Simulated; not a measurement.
# Pd3Sb, PBE0: a self-consistent calculation at fixed positions

Program: an electronic-structure code (development build), plane waves with its own PAW datasets. The cell is a known structure type with other elements put in, at an estimated volume. It was generated, and needn't be a real material.

## Input

Lengths are in Å, energies in eV and positions fractional. Keys for the starting density, mixing and convergence are left out.

```yaml
crystal:
  lattice:
    - [4.1639084, 0.0, 0.0]
    - [0.0, 4.1639084, 0.0]
    - [0.0, 0.0, 4.1639084]
  atoms:
    - { symbol: Pd, position: [0.0, 0.5, 0.5], spin: 1.0 }
    - { symbol: Pd, position: [0.5, 0.0, 0.5], spin: 1.0 }
    - { symbol: Pd, position: [0.5, 0.5, 0.0], spin: 1.0 }
    - { symbol: Sb, position: [0.0, 0.0, 0.0], spin: 0.0 }
kpoints:
  mp_grid: { grid: [4, 4, 4], shift: [0, 0, 0] }
magnetization:
  spin_polarized: true
scf:
  occupations: { method: methfessel_paxton, width: 0.0616 }
hamiltonian:
  pseudopotentials: { kind: paw }
  xc: pbe0
basis:
  ecutwfc: 420
```

## Result

- Free energy: -27413.5903 eV per cell, -6853.3976 eV per atom (its zero depends on the PAW datasets)
- Energy extrapolated to zero smearing: -27413.5903 eV per cell
- Valence electrons: 69
- k-points at the start of the run: 10
- Spin: collinear
- Total spin moment of the cell: about 0.5 μB

Electrons near each atom are the smooth valence density's integral over a sphere (radii in Å: Pd 1.40, Sb 1.40). The spheres may overlap, only waves up to 11 Å⁻¹ are summed, and the values aren't ionic charges. The spin moments are the program's own, from other spheres that don't overlap.

| Atom | Electrons | Spin moment, μB |
|---|---|---|
| Pd 1 | 17.23 | 0.13 |
| Pd 2 | 17.23 | 0.12 |
| Pd 3 | 17.23 | 0.13 |
| Sb 4 | 12.92 | 0.08 |

Long-wave Fourier components of the smooth valence density, as its integral over the cell times exp(-iG·r), in electrons:

| h k l | d, Å | Re | Im |
|---|---|---|---|
| 0 0 1 | 4.164 | -3.35 | 0.00 |
| 0 1 0 | 4.164 | -3.35 | 0.00 |
| 1 0 0 | 4.164 | -3.35 | 0.00 |
| 0 1 1 | 2.944 | -2.84 | 0.00 |
| 0 1 -1 | 2.944 | -2.84 | 0.00 |
| 1 0 1 | 2.944 | -2.84 | 0.00 |
| 1 0 -1 | 2.944 | -2.84 | 0.00 |
| 1 1 0 | 2.944 | -2.84 | 0.00 |
| 1 -1 0 | 2.944 | -2.84 | 0.00 |
| 1 1 1 | 2.404 | 35.5 | 0.00 |
| 1 1 -1 | 2.404 | 35.5 | 0.00 |
| 1 -1 1 | 2.404 | 35.5 | 0.00 |
| 1 -1 -1 | 2.404 | 35.5 | 0.00 |
| 0 0 2 | 2.082 | 29.8 | 0.00 |

This state isn't known to be the ground state.
